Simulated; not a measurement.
# O6Al2La2, PBE: a self-consistent calculation at fixed positions

Program: an electronic-structure code (development build), plane waves with its own PAW datasets. The cell is strained, with displaced atoms. It was generated, and needn't be a real material.

## Input

Lengths are in Å, energies in eV and positions fractional. Keys for the starting density, mixing and convergence are left out.

```yaml
crystal:
  lattice:
    - [3.831892, 0.028072, -3.704401]
    - [-0.036034, 3.841383, -0.064107]
    - [3.897399, -0.100141, 3.769908]
  atoms:
    - { symbol: O, position: [0.235049, 0.974826, 0.263034] }
    - { symbol: O, position: [0.751143, 0.000727, 0.748189] }
    - { symbol: O, position: [0.974506, 0.467019, 0.017787] }
    - { symbol: O, position: [0.467874, 0.488579, 0.513326] }
    - { symbol: O, position: [0.269415, 0.996147, 0.749383] }
    - { symbol: O, position: [0.73009, 0.022546, 0.226776] }
    - { symbol: Al, position: [0.020774, 0.01329, 0.020863] }
    - { symbol: Al, position: [0.514384, 0.947711, 0.487585] }
    - { symbol: La, position: [0.993059, 0.460625, 0.477979] }
    - { symbol: La, position: [0.529982, 0.476124, 0.990674] }
kpoints:
  mp_grid: { grid: [4, 5, 4], shift: [0.0, 0.5, 0.0] }
magnetization:
  spin_polarized: false
scf:
  occupations: { method: fermi_dirac }
  lower_state_search: "off"
hamiltonian:
  pseudopotentials: { kind: paw }
  xc: pbe
basis:
  ecutwfc: 420
```

## Result

- Free energy: -16996.1216 eV per cell, -1699.6122 eV per atom (its zero depends on the PAW datasets)
- Energy extrapolated to zero smearing: -16996.1216 eV per cell
- Valence electrons: 64
- k-points at the start of the run: 42
- Spin: not polarised

Electrons near each atom are the smooth valence density's integral over a sphere (radii in Å: O 0.95, Al 1.40, La 1.40). The spheres may overlap, only waves up to 11 Å⁻¹ are summed, and the values aren't ionic charges.

| Atom | Electrons |
|---|---|
| O 1 | 5.83 |
| O 2 | 5.75 |
| O 3 | 5.83 |
| O 4 | 5.79 |
| O 5 | 5.76 |
| O 6 | 5.85 |
| Al 7 | 4.09 |
| Al 8 | 4.01 |
| La 9 | 8.21 |
| La 10 | 8.25 |

Long-wave Fourier components of the smooth valence density, as the integral over the cell of the density times exp(-iG·r), in electrons:

| h k l | d, Å | Re | Im |
|---|---|---|---|
| 0 0 1 | 5.417 | 0.31 | -0.97 |
| 1 0 0 | 5.327 | -0.68 | 1.43 |
| 1 0 1 | 3.864 | 0.73 | 0.94 |
| 0 1 0 | 3.839 | 1.09 | -3.27 |
| 1 0 -1 | 3.735 | 0.73 | 6.08 |
| 0 1 -1 | 3.189 | 0.43 | -1.20 |
| 1 1 0 | 3.131 | 1.22 | -1.99 |
| 1 -1 0 | 3.098 | -2.33 | 0.38 |
| 0 1 1 | 3.079 | 0.02 | -0.10 |
| 1 -1 1 | 2.749 | -1.58 | 0.83 |
| 1 1 -1 | 2.723 | -0.69 | -0.85 |
| 0 0 2 | 2.708 | -1.37 | -1.06 |
| 1 1 1 | 2.699 | -1.43 | -1.05 |
| 2 0 0 | 2.663 | -1.87 | 1.16 |

This state isn't known to be the ground state.
